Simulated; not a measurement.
# Pt8Sr4Cd16, a composed functional: a self-consistent calculation at fixed positions

Program: an electronic-structure code (development build), plane waves with its own PAW datasets. The cell is disordered. It was generated, and needn't be a real material.

## Input

Lengths are in Å, energies in eV and positions fractional. Keys for the starting density, mixing and convergence are left out.

```yaml
crystal:
  lattice:
    - [9.646879, -2.0836, 1.650923]
    - [0.065166, 6.670885, -0.131674]
    - [0.209065, 0.644009, 10.062461]
  atoms:
    - { symbol: Pt, position: [0.3696, 0.997303, 0.232141] }
    - { symbol: Pt, position: [0.16993, 0.220513, 0.27174] }
    - { symbol: Pt, position: [0.02528, 0.16281, 0.668511] }
    - { symbol: Pt, position: [0.517422, 0.632526, 0.829546] }
    - { symbol: Pt, position: [0.497563, 0.678858, 0.251764] }
    - { symbol: Pt, position: [0.08791, 0.117156, 0.036624] }
    - { symbol: Pt, position: [0.749745, 0.84854, 0.099972] }
    - { symbol: Pt, position: [0.491737, 0.919401, 0.461275] }
    - { symbol: Sr, position: [0.114847, 0.653492, 0.227971] }
    - { symbol: Sr, position: [0.881342, 0.018396, 0.434243] }
    - { symbol: Sr, position: [0.985655, 0.774984, 0.86032] }
    - { symbol: Sr, position: [0.25817, 0.531448, 0.50397] }
    - { symbol: Cd, position: [0.61856, 0.143264, 0.009938] }
    - { symbol: Cd, position: [0.793714, 0.604296, 0.309947] }
    - { symbol: Cd, position: [0.197388, 0.510704, 0.917768] }
    - { symbol: Cd, position: [0.753717, 0.934034, 0.741622] }
    - { symbol: Cd, position: [0.340515, 0.833435, 0.720793] }
    - { symbol: Cd, position: [0.55767, 0.187054, 0.652493] }
    - { symbol: Cd, position: [0.388292, 0.41867, 0.073566] }
    - { symbol: Cd, position: [0.550293, 0.30357, 0.325445] }
    - { symbol: Cd, position: [0.241018, 0.052468, 0.498186] }
    - { symbol: Cd, position: [0.938412, 0.471175, 0.513887] }
    - { symbol: Cd, position: [0.599238, 0.597567, 0.548258] }
    - { symbol: Cd, position: [0.283506, 0.229257, 0.739991] }
    - { symbol: Cd, position: [0.345855, 0.024044, 0.963493] }
    - { symbol: Cd, position: [0.806413, 0.238456, 0.186748] }
    - { symbol: Cd, position: [0.913133, 0.296144, 0.908806] }
    - { symbol: Cd, position: [0.751407, 0.47439, 0.75564] }
kpoints:
  mp_grid: { grid: [2, 3, 2], shift: [0.0, 0.0, 0.0] }
magnetization:
  spin_polarized: false
scf:
  occupations: { method: fermi_dirac }
  lower_state_search: "off"
hamiltonian:
  pseudopotentials: { kind: paw }
  xc: { exchange: { slater: 0.13, rpbe: 0.87 }, correlation: vwn5 }
basis:
  ecutwfc: 420
```

## Result

- Free energy: -247607.0307 eV per cell, -8843.1082 eV per atom (its zero depends on the PAW datasets)
- Energy extrapolated to zero smearing: -247606.8285 eV per cell
- Valence electrons: 504
- k-points at the start of the run: 8
- Spin: not polarised

Electrons near each atom are the smooth valence density's integral over a sphere (radii in Å: Pt 1.40, Sr 1.40, Cd 1.40). The spheres may overlap, only waves up to 11 Å⁻¹ are summed, and the values aren't ionic charges.

| Atom | Electrons |
|---|---|
| Pt 1 | 17.00 |
| Pt 2 | 17.00 |
| Pt 3 | 17.02 |
| Pt 4 | 16.91 |
| Pt 5 | 16.95 |
| Pt 6 | 16.92 |
| Pt 7 | 16.88 |
| Pt 8 | 17.03 |
| Sr 9 | 8.09 |
| Sr 10 | 8.10 |
| Sr 11 | 8.13 |
| Sr 12 | 8.14 |
| Cd 13 | 18.78 |
| Cd 14 | 18.90 |
| Cd 15 | 18.88 |
| Cd 16 | 18.81 |
| Cd 17 | 18.94 |
| Cd 18 | 18.84 |
| Cd 19 | 18.81 |
| Cd 20 | 18.85 |
| Cd 21 | 18.88 |
| Cd 22 | 18.83 |
| Cd 23 | 18.83 |
| Cd 24 | 18.91 |
| Cd 25 | 18.85 |
| Cd 26 | 18.85 |
| Cd 27 | 18.89 |
| Cd 28 | 18.87 |

Long-wave Fourier components of the smooth valence density, as its integral over the cell times exp(-iG·r), in electrons:

| h k l | d, Å | Re | Im |
|---|---|---|---|
| 0 0 1 | 9.903 | 9.57 | 16.2 |
| 1 0 0 | 9.632 | -52.7 | -0.95 |
| 1 0 1 | 7.644 | 16.8 | -0.82 |
| 0 1 0 | 6.513 | 14.4 | -56.9 |
| 1 0 -1 | 6.345 | 6.05 | -18.9 |
| 1 -1 0 | 6.023 | 6.48 | -0.18 |
| 0 1 1 | 5.658 | 8.25 | -20.1 |
| 0 1 -1 | 5.248 | 8.90 | -24.0 |
| 1 -1 1 | 5.239 | -14.1 | 29.2 |
| 1 -1 -1 | 5.058 | 14.1 | 39.4 |
| 0 0 2 | 4.951 | -25.5 | -4.85 |
| 1 1 0 | 4.930 | -30.7 | -68.6 |
| 2 0 0 | 4.816 | -21.6 | 21.2 |
| 1 0 2 | 4.776 | 26.6 | -14.8 |

This state isn't known to be the ground state.
